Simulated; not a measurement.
# La2Ni2O6, PBE +U: a self-consistent calculation at fixed positions

Program: an electronic-structure code (development build), plane waves with its own PAW datasets. The cell is disordered. It was generated, and needn't be a real material.

## Input

Lengths are in Å, energies in eV and positions fractional. Keys for the starting density, mixing and convergence are left out.

```yaml
crystal:
  lattice:
    - [4.715518, 1.168908, 0.40419]
    - [-0.881087, 5.788386, -0.833488]
    - [0.392459, 0.887877, 4.454365]
  atoms:
    - { symbol: La, position: [0.757932, 0.712109, 0.587141] }
    - { symbol: La, position: [0.540558, 0.236418, 0.365813] }
    - { symbol: Ni, position: [0.182495, 0.746872, 0.934198], spin: 2.0 }
    - { symbol: Ni, position: [0.005637, 0.277182, 0.780211], spin: 2.0 }
    - { symbol: O, position: [0.816817, 0.997822, 0.951409] }
    - { symbol: O, position: [0.32708, 0.633952, 0.299085] }
    - { symbol: O, position: [0.141684, 0.983518, 0.401649] }
    - { symbol: O, position: [0.406427, 0.443634, 0.914556] }
    - { symbol: O, position: [0.555274, 0.824903, 0.128086] }
    - { symbol: O, position: [0.989085, 0.46512, 0.149829] }
kpoints:
  mp_grid: { grid: [4, 3, 4], shift: [0.5, 0.0, 0.5] }
magnetization:
  spin_polarized: true
scf:
  occupations: { method: fermi_dirac }
  lower_state_search: "off"
hamiltonian:
  pseudopotentials: { kind: paw }
  xc: pbe
  hubbard:
    projectors: all-electron-ortho-atomic
    sites:
      - { species: Ni, l: d, u_eff: 1.83 }
      - { species: O, l: p, u_eff: 3.86 }
basis:
  ecutwfc: 420
```

## Result

- Free energy: -27565.9170 eV per cell, -2756.5917 eV per atom (its zero depends on the PAW datasets)
- Energy extrapolated to zero smearing: -27565.8896 eV per cell
- Valence electrons: 94
- k-points at the start of the run: 24
- Spin: collinear
- Total spin moment of the cell: about 4.0 μB

Electrons near each atom are the smooth valence density's integral over a sphere (radii in Å: La 1.40, Ni 1.38, O 0.95). The spheres may overlap, only waves up to 11 Å⁻¹ are summed, and the values aren't ionic charges. The spin moments are the program's own, from other spheres that don't overlap.

| Atom | Electrons | Spin moment, μB |
|---|---|---|
| La 1 | 8.21 | -0.03 |
| La 2 | 8.14 | -0.02 |
| Ni 3 | 17.50 | 1.34 |
| Ni 4 | 17.44 | 0.93 |
| O 5 | 5.68 | 0.06 |
| O 6 | 5.54 | 0.62 |
| O 7 | 5.53 | 0.36 |
| O 8 | 5.61 | 0.37 |
| O 9 | 5.57 | 0.00 |
| O 10 | 5.63 | 0.28 |

Long-wave Fourier components of the smooth valence density, as its integral over the cell times exp(-iG·r), in electrons:

| h k l | d, Å | Re | Im |
|---|---|---|---|
| 0 1 0 | 5.894 | -5.14 | 6.54 |
| 1 0 0 | 4.753 | 15.1 | -11.0 |
| 0 0 1 | 4.455 | 17.7 | 8.15 |
| 1 1 0 | 3.837 | 10.7 | -2.34 |
| 1 0 1 | 3.653 | 6.86 | 9.03 |
| 0 1 1 | 3.596 | 4.95 | 7.14 |
| 1 -1 0 | 3.576 | -9.45 | 13.8 |
| 0 1 -1 | 3.514 | -12.2 | 11.0 |
| 1 1 1 | 3.215 | 16.6 | 8.81 |
| 1 -1 1 | 3.005 | -22.8 | 14.3 |
| 1 0 -1 | 2.957 | 6.78 | -24.8 |
| 0 2 0 | 2.947 | -20.1 | 6.52 |
| 1 1 -1 | 2.674 | 1.85 | 5.12 |
| 1 -1 -1 | 2.613 | -3.02 | 7.27 |

This state isn't known to be the ground state.
